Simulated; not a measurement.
# Cu4S6Sn2, PBE: a self-consistent calculation at fixed positions

Program: an electronic-structure code (development build), plane waves with its own PAW datasets. The cell is strained, with displaced atoms. It was generated, and needn't be a real material.

## Input

Lengths are in Å, energies in eV and positions fractional. Keys for the starting density, mixing and convergence are left out.

```yaml
crystal:
  lattice:
    - [6.659813, -0.0001, 0.00282]
    - [3.329993, -5.779763, -0.000151]
    - [2.212361, -0.001735, -6.299006]
  atoms:
    - { symbol: Cu, position: [0.246031, 0.483934, 0.485194] }
    - { symbol: Cu, position: [0.729553, 0.520685, 0.995905] }
    - { symbol: Cu, position: [0.383784, 0.181421, 0.001251] }
    - { symbol: Cu, position: [0.591782, 0.807468, 0.493371] }
    - { symbol: S, position: [0.783084, 0.150277, 0.876311] }
    - { symbol: S, position: [0.938225, 0.826974, 0.381167] }
    - { symbol: S, position: [0.605607, 0.510685, 0.380364] }
    - { symbol: S, position: [0.117487, 0.473658, 0.872258] }
    - { symbol: S, position: [0.460945, 0.826995, 0.884418] }
    - { symbol: S, position: [0.274543, 0.188038, 0.397143] }
    - { symbol: Sn, position: [0.067686, 0.841152, 0.008022] }
    - { symbol: Sn, position: [0.91986, 0.178782, 0.483308] }
kpoints:
  mp_grid: { grid: [3, 3, 3], shift: [0.0, 0.5, 0.5] }
magnetization:
  spin_polarized: false
scf:
  occupations: { method: fermi_dirac }
  lower_state_search: "off"
hamiltonian:
  pseudopotentials: { kind: paw }
  xc: pbe
basis:
  ecutwfc: 420
```

## Result

- Free energy: -43964.2153 eV per cell, -3663.6846 eV per atom (its zero depends on the PAW datasets)
- Energy extrapolated to zero smearing: -43964.2093 eV per cell
- Valence electrons: 140
- k-points at the start of the run: 14
- Spin: not polarised

Electrons near each atom are the smooth valence density's integral over a sphere (radii in Å: Cu 1.40, S 1.32, Sn 1.40). The spheres may overlap, only waves up to 11 Å⁻¹ are summed, and the values aren't ionic charges.

| Atom | Electrons |
|---|---|
| Cu 1 | 18.85 |
| Cu 2 | 18.69 |
| Cu 3 | 18.65 |
| Cu 4 | 18.68 |
| S 5 | 5.49 |
| S 6 | 5.51 |
| S 7 | 5.50 |
| S 8 | 5.44 |
| S 9 | 5.48 |
| S 10 | 5.65 |
| Sn 11 | 12.47 |
| Sn 12 | 12.46 |

Long-wave Fourier components of the smooth valence density, as its integral over the cell times exp(-iG·r), in electrons:

| h k l | d, Å | Re | Im |
|---|---|---|---|
| 0 0 1 | 6.300 | -0.32 | -3.26 |
| 0 1 0 | 5.780 | -10.5 | -0.05 |
| 1 0 0 | 5.522 | -9.13 | -1.24 |
| 1 1 0 | 5.521 | -14.7 | -3.69 |
| 1 1 1 | 4.923 | 2.18 | -6.20 |
| 1 0 1 | 4.921 | -1.94 | 3.14 |
| 0 1 1 | 4.260 | 3.31 | -8.00 |
| 0 1 -1 | 4.258 | 2.34 | -9.33 |
| 1 0 -1 | 3.659 | 0.40 | 4.82 |
| 1 1 -1 | 3.658 | -0.70 | -4.89 |
| 1 -1 0 | 3.285 | 15.0 | 2.52 |
| 1 2 0 | 3.285 | 8.91 | 2.52 |
| 2 1 1 | 3.279 | -0.54 | 2.54 |
| 1 1 2 | 3.160 | -14.2 | -5.05 |

This state isn't known to be the ground state.
